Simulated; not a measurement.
# Hf2Zn4, PBE: a self-consistent calculation at fixed positions

Program: an electronic-structure code (development build), plane waves with its own PAW datasets. The cell is strained, with displaced atoms. It was generated, and needn't be a real material.

## Input

Lengths are in Å, energies in eV and positions fractional. Keys for the starting density, mixing and convergence are left out.

```yaml
crystal:
  lattice:
    - [0.000331, 3.688838, 3.700684]
    - [3.700132, -0.004829, 3.705844]
    - [3.705931, 3.699796, -0.010627]
  atoms:
    - { symbol: Hf, position: [0.016455, 0.003797, 0.958152] }
    - { symbol: Hf, position: [0.272368, 0.24605, 0.232249] }
    - { symbol: Zn, position: [0.633474, 0.607267, 0.61224] }
    - { symbol: Zn, position: [0.157738, 0.617569, 0.564582] }
    - { symbol: Zn, position: [0.597429, 0.653349, 0.104567] }
    - { symbol: Zn, position: [0.639075, 0.091616, 0.620905] }
kpoints:
  mp_grid: { grid: [4, 4, 4], shift: [0.0, 0.5, 0.5] }
magnetization:
  spin_polarized: false
scf:
  occupations: { method: fermi_dirac }
  lower_state_search: "off"
hamiltonian:
  pseudopotentials: { kind: paw }
  xc: pbe
basis:
  ecutwfc: 420
```

## Result

- Free energy: -44719.8676 eV per cell, -7453.3113 eV per atom (its zero depends on the PAW datasets)
- Energy extrapolated to zero smearing: -44719.7697 eV per cell
- Valence electrons: 100
- k-points at the start of the run: 32
- Spin: not polarised

Electrons near each atom are the smooth valence density's integral over a sphere (radii in Å: Hf 1.40, Zn 1.40). The spheres may overlap, only waves up to 11 Å⁻¹ are summed, and the values aren't ionic charges.

| Atom | Electrons |
|---|---|
| Hf 1 | 23.88 |
| Hf 2 | 23.88 |
| Zn 3 | 11.48 |
| Zn 4 | 11.52 |
| Zn 5 | 11.52 |
| Zn 6 | 11.49 |

Long-wave Fourier components of the smooth valence density, as its integral over the cell times exp(-iG·r), in electrons:

| h k l | d, Å | Re | Im |
|---|---|---|---|
| 0 0 1 | 4.286 | 6.50 | -4.22 |
| 0 1 0 | 4.277 | 9.00 | -5.78 |
| 1 1 1 | 4.270 | 9.48 | 7.47 |
| 1 0 0 | 4.269 | 2.16 | -10.5 |
| 1 1 0 | 3.708 | 0.83 | -0.40 |
| 0 1 1 | 3.703 | 3.59 | 2.74 |
| 1 0 1 | 3.697 | -5.02 | 3.15 |
| 0 1 -1 | 2.624 | 30.7 | -7.16 |
| 1 0 -1 | 2.622 | 31.0 | -7.50 |
| 1 2 1 | 2.618 | 31.6 | -0.96 |
| 1 1 2 | 2.618 | 28.9 | 9.87 |
| 1 -1 0 | 2.614 | 31.0 | 1.81 |
| 2 1 1 | 2.613 | 30.7 | 0.17 |
| 1 1 -1 | 2.239 | 16.0 | -30.1 |

This state isn't known to be the ground state.
